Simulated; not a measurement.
# Ag16Lu4, r2SCAN: a self-consistent calculation at fixed positions

Program: an electronic-structure code (development build), plane waves with its own PAW datasets. The cell is a crystal's, with a point defect. It was generated, and needn't be a real material.

## Input

Lengths are in Å, energies in eV and positions fractional. Keys for the starting density, mixing and convergence are left out.

```yaml
crystal:
  lattice:
    - [-3.309096, 3.254413, 6.232673]
    - [6.770554, -6.530912, 4.248387]
    - [3.43756, 3.312217, 2.115337]
  atoms:
    - { symbol: Ag, position: [0.409551, 0.602196, 0.598953] }
    - { symbol: Ag, position: [0.394223, 0.107452, 0.61085] }
    - { symbol: Ag, position: [0.894938, 0.349466, 0.610295] }
    - { symbol: Ag, position: [0.897923, 0.853914, 0.604939] }
    - { symbol: Ag, position: [0.214874, 0.305561, 0.774969] }
    - { symbol: Ag, position: [0.205094, 0.799698, 0.806512] }
    - { symbol: Ag, position: [0.696685, 0.046364, 0.808747] }
    - { symbol: Ag, position: [0.697189, 0.548454, 0.780406] }
    - { symbol: Lu, position: [0.100395, 0.140091, 0.397699] }
    - { symbol: Ag, position: [0.10302, 0.64939, 0.419407] }
    - { symbol: Ag, position: [0.59937, 0.89615, 0.40918] }
    - { symbol: Ag, position: [0.593642, 0.391987, 0.409374] }
    - { symbol: Ag, position: [0.309359, 0.450509, 0.201984] }
    - { symbol: Ag, position: [0.297868, 0.949607, 0.207824] }
    - { symbol: Ag, position: [0.789115, 0.208523, 0.197171] }
    - { symbol: Ag, position: [0.788091, 0.700295, 0.189176] }
    - { symbol: Lu, position: [0.000951, 0.001026, 0.001558] }
    - { symbol: Lu, position: [0.994771, 0.506312, 0.995128] }
    - { symbol: Ag, position: [0.494914, 0.742593, 0.005611] }
    - { symbol: Lu, position: [0.499225, 0.245946, 0.008953] }
kpoints:
  mp_grid: { grid: [3, 2, 4], shift: [0.0, 0.0, 0.0] }
magnetization:
  spin_polarized: false
scf:
  occupations: { method: fermi_dirac }
  lower_state_search: "off"
hamiltonian:
  pseudopotentials: { kind: paw }
  xc: r2scan
basis:
  ecutwfc: 500
```

## Result

- Free energy: -180639.3008 eV per cell, -9031.9650 eV per atom (its zero depends on the PAW datasets)
- Energy extrapolated to zero smearing: -180639.1749 eV per cell
- Valence electrons: 404
- k-points at the start of the run: 14
- Spin: not polarised

Electrons near each atom are the smooth valence density's integral over a sphere (radii in Å: Ag 1.40, Lu 1.40). The spheres may overlap, only waves up to 11 Å⁻¹ are summed, and the values aren't ionic charges.

| Atom | Electrons |
|---|---|
| Ag 1 | 18.10 |
| Ag 2 | 18.22 |
| Ag 3 | 18.15 |
| Ag 4 | 18.15 |
| Ag 5 | 18.20 |
| Ag 6 | 18.10 |
| Ag 7 | 18.12 |
| Ag 8 | 18.12 |
| Lu 9 | 23.04 |
| Ag 10 | 18.10 |
| Ag 11 | 18.06 |
| Ag 12 | 18.19 |
| Ag 13 | 18.13 |
| Ag 14 | 18.16 |
| Ag 15 | 18.17 |
| Ag 16 | 18.11 |
| Lu 17 | 22.99 |
| Lu 18 | 22.85 |
| Ag 19 | 18.06 |
| Lu 20 | 22.98 |

Long-wave Fourier components of the smooth valence density, as its integral over the cell times exp(-iG·r), in electrons:

| h k l | d, Å | Re | Im |
|---|---|---|---|
| 0 1 0 | 9.667 | 3.09 | -9.48 |
| 1 0 0 | 7.058 | 2.58 | -3.09 |
| 1 -1 0 | 6.724 | 8.57 | -8.48 |
| 1 1 0 | 5.036 | 4.00 | 0.52 |
| 1 0 1 | 4.862 | -0.04 | 5.98 |
| 0 1 1 | 4.851 | -3.17 | -4.78 |
| 0 2 0 | 4.834 | 2.95 | -6.52 |
| 0 0 1 | 4.759 | 8.03 | 1.39 |
| 1 -2 0 | 4.685 | 26.6 | 3.31 |
| 1 1 1 | 4.503 | -3.72 | 5.78 |
| 1 -1 1 | 4.200 | -7.31 | -10.2 |
| 0 2 1 | 4.008 | 2.31 | 2.07 |
| 0 1 -1 | 3.858 | 2.87 | 4.64 |
| 2 -1 0 | 3.684 | -0.93 | -2.94 |

This state isn't known to be the ground state.
